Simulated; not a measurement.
# NaF11Zr2Pd, PBE: a self-consistent calculation at fixed positions

Program: an electronic-structure code (development build), plane waves with its own PAW datasets. The cell matches entry 1538918 of the Crystallography Open Database, at 0.999 times its volume per atom.

## Input

Lengths are in Å, energies in eV and positions fractional. Keys for the starting density, mixing and convergence are left out.

```yaml
crystal:
  lattice:
    - [5.73368, -1.973133, 4.936086]
    - [-0.797434, 5.688465, 0.0]
    - [-2.173686, -1.973133, 4.936086]
  atoms:
    - { symbol: Na, position: [0.0, 0.0, 0.0] }
    - { symbol: F, position: [0.3479, 0.7396, 0.2608] }
    - { symbol: F, position: [0.6521, 0.2604, 0.7392] }
    - { symbol: F, position: [0.5, 0.5, 0.5] }
    - { symbol: F, position: [0.6985, 0.2033, 0.2204] }
    - { symbol: F, position: [0.3015, 0.7967, 0.7796] }
    - { symbol: Zr, position: [0.2313, 0.4993, 0.5007] }
    - { symbol: Zr, position: [0.7687, 0.5007, 0.4993] }
    - { symbol: Pd, position: [0.5, 0.0, 0.0] }
    - { symbol: F, position: [0.9998, 0.3344, 0.3351] }
    - { symbol: F, position: [0.0002, 0.6656, 0.6649] }
    - { symbol: F, position: [0.3011, 0.2207, 0.2026] }
    - { symbol: F, position: [0.6989, 0.7793, 0.7974] }
    - { symbol: F, position: [0.1098, 0.2662, 0.7336] }
    - { symbol: F, position: [0.8902, 0.7338, 0.2664] }
kpoints:
  mp_grid: { grid: [3, 4, 4], shift: [0.5, 0.0, 0.0] }
magnetization:
  spin_polarized: false
scf:
  occupations: { method: fermi_dirac }
  lower_state_search: "off"
hamiltonian:
  pseudopotentials: { kind: paw }
  xc: pbe
basis:
  ecutwfc: 420
```

## Result

- Free energy: -25734.2769 eV per cell, -1715.6185 eV per atom (its zero depends on the PAW datasets)
- Energy extrapolated to zero smearing: -25734.1542 eV per cell
- Valence electrons: 128
- k-points at the start of the run: 26
- Spin: not polarised

Electrons near each atom are the smooth valence density's integral over a sphere (radii in Å: Na 1.40, F 0.96, Zr 1.40, Pd 1.40). The spheres may overlap, only waves up to 11 Å⁻¹ are summed, and the values aren't ionic charges.

| Atom | Electrons |
|---|---|
| Na 1 | 8.35 |
| F 2 | 6.74 |
| F 3 | 6.74 |
| F 4 | 6.77 |
| F 5 | 6.73 |
| F 6 | 6.73 |
| Zr 7 | 10.51 |
| Zr 8 | 10.51 |
| Pd 9 | 16.97 |
| F 10 | 6.77 |
| F 11 | 6.77 |
| F 12 | 6.73 |
| F 13 | 6.73 |
| F 14 | 6.75 |
| F 15 | 6.75 |

Long-wave Fourier components of the smooth valence density, as its integral over the cell times exp(-iG·r), in electrons:

| h k l | d, Å | Re | Im |
|---|---|---|---|
| 1 0 0 | 7.027 | -4.84 | 0.00 |
| 0 1 0 | 5.282 | -3.84 | 0.00 |
| 0 0 1 | 5.281 | -3.85 | 0.00 |
| 1 -1 0 | 4.937 | -13.6 | 0.00 |
| 1 0 1 | 4.936 | -13.7 | 0.00 |
| 1 -1 1 | 4.545 | -6.71 | 0.00 |
| 0 1 -1 | 4.142 | 55.3 | 0.00 |
| 1 1 0 | 3.749 | -8.26 | 0.00 |
| 1 0 -1 | 3.749 | -8.33 | 0.00 |
| 2 -1 1 | 3.557 | 1.89 | 0.00 |
| 2 0 0 | 3.514 | 3.86 | 0.00 |
| 0 1 1 | 3.428 | 35.6 | 0.00 |
| 2 -1 0 | 3.396 | 38.3 | 0.00 |
| 2 0 1 | 3.396 | 38.2 | 0.00 |

This state isn't known to be the ground state.
